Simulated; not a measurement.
# La2O2As2, PBE: a self-consistent calculation at fixed positions

Program: an electronic-structure code (development build), plane waves with its own PAW datasets. The cell is a known structure type with other elements put in, then strained and with its atoms displaced. It was generated, and needn't be a real material.

## Input

Lengths are in Å, energies in eV and positions fractional. Keys for the starting density, mixing and convergence are left out.

```yaml
crystal:
  lattice:
    - [4.037255, -0.027325, 0.026631]
    - [-2.042292, 3.41862, -0.074568]
    - [0.06238, -0.165675, 9.283393]
  atoms:
    - { symbol: La, position: [0.008213, 0.002417, 0.015004] }
    - { symbol: La, position: [0.029218, 0.008521, 0.482064] }
    - { symbol: O, position: [0.361982, 0.718455, 0.752995] }
    - { symbol: O, position: [0.64428, 0.303108, 0.246391] }
    - { symbol: As, position: [0.320244, 0.675149, 0.259035] }
    - { symbol: As, position: [0.645964, 0.279522, 0.759079] }
kpoints:
  mp_grid: { grid: [5, 5, 2], shift: [0.5, 0.0, 0.5] }
magnetization:
  spin_polarized: false
scf:
  occupations: { method: fermi_dirac }
  lower_state_search: "off"
hamiltonian:
  pseudopotentials: { kind: paw }
  xc: pbe
basis:
  ecutwfc: 420
```

## Result

- Free energy: -23347.7884 eV per cell, -3891.2981 eV per atom (its zero depends on the PAW datasets)
- Energy extrapolated to zero smearing: -23347.7342 eV per cell
- Valence electrons: 64
- k-points at the start of the run: 25
- Spin: not polarised

Electrons near each atom are the smooth valence density's integral over a sphere (radii in Å: La 1.40, O 0.95, As 1.40). The spheres may overlap, only waves up to 11 Å⁻¹ are summed, and the values aren't ionic charges.

| Atom | Electrons |
|---|---|
| La 1 | 8.16 |
| La 2 | 8.18 |
| O 3 | 5.51 |
| O 4 | 5.46 |
| As 5 | 14.06 |
| As 6 | 14.10 |

Long-wave Fourier components of the smooth valence density, as its integral over the cell times exp(-iG·r), in electrons:

| h k l | d, Å | Re | Im |
|---|---|---|---|
| 0 0 1 | 9.278 | 0.27 | -2.01 |
| 0 0 2 | 4.639 | -22.0 | 3.03 |
| 1 -1 0 | 3.493 | -9.73 | -0.56 |
| 1 0 0 | 3.452 | -7.62 | -2.32 |
| 0 1 0 | 3.403 | 0.08 | -1.17 |
| 1 -1 1 | 3.301 | 8.54 | -2.42 |
| 1 0 -1 | 3.243 | 10.7 | 4.62 |
| 1 -1 -1 | 3.237 | -8.61 | 1.37 |
| 0 1 -1 | 3.232 | -10.8 | -3.39 |
| 1 0 1 | 3.228 | -11.0 | -1.37 |
| 0 1 1 | 3.159 | 10.8 | 1.43 |
| 0 0 3 | 3.093 | -0.47 | -2.58 |
| 1 -1 2 | 2.831 | 23.9 | -2.10 |
| 0 1 -2 | 2.792 | 15.4 | 0.97 |

This state isn't known to be the ground state.
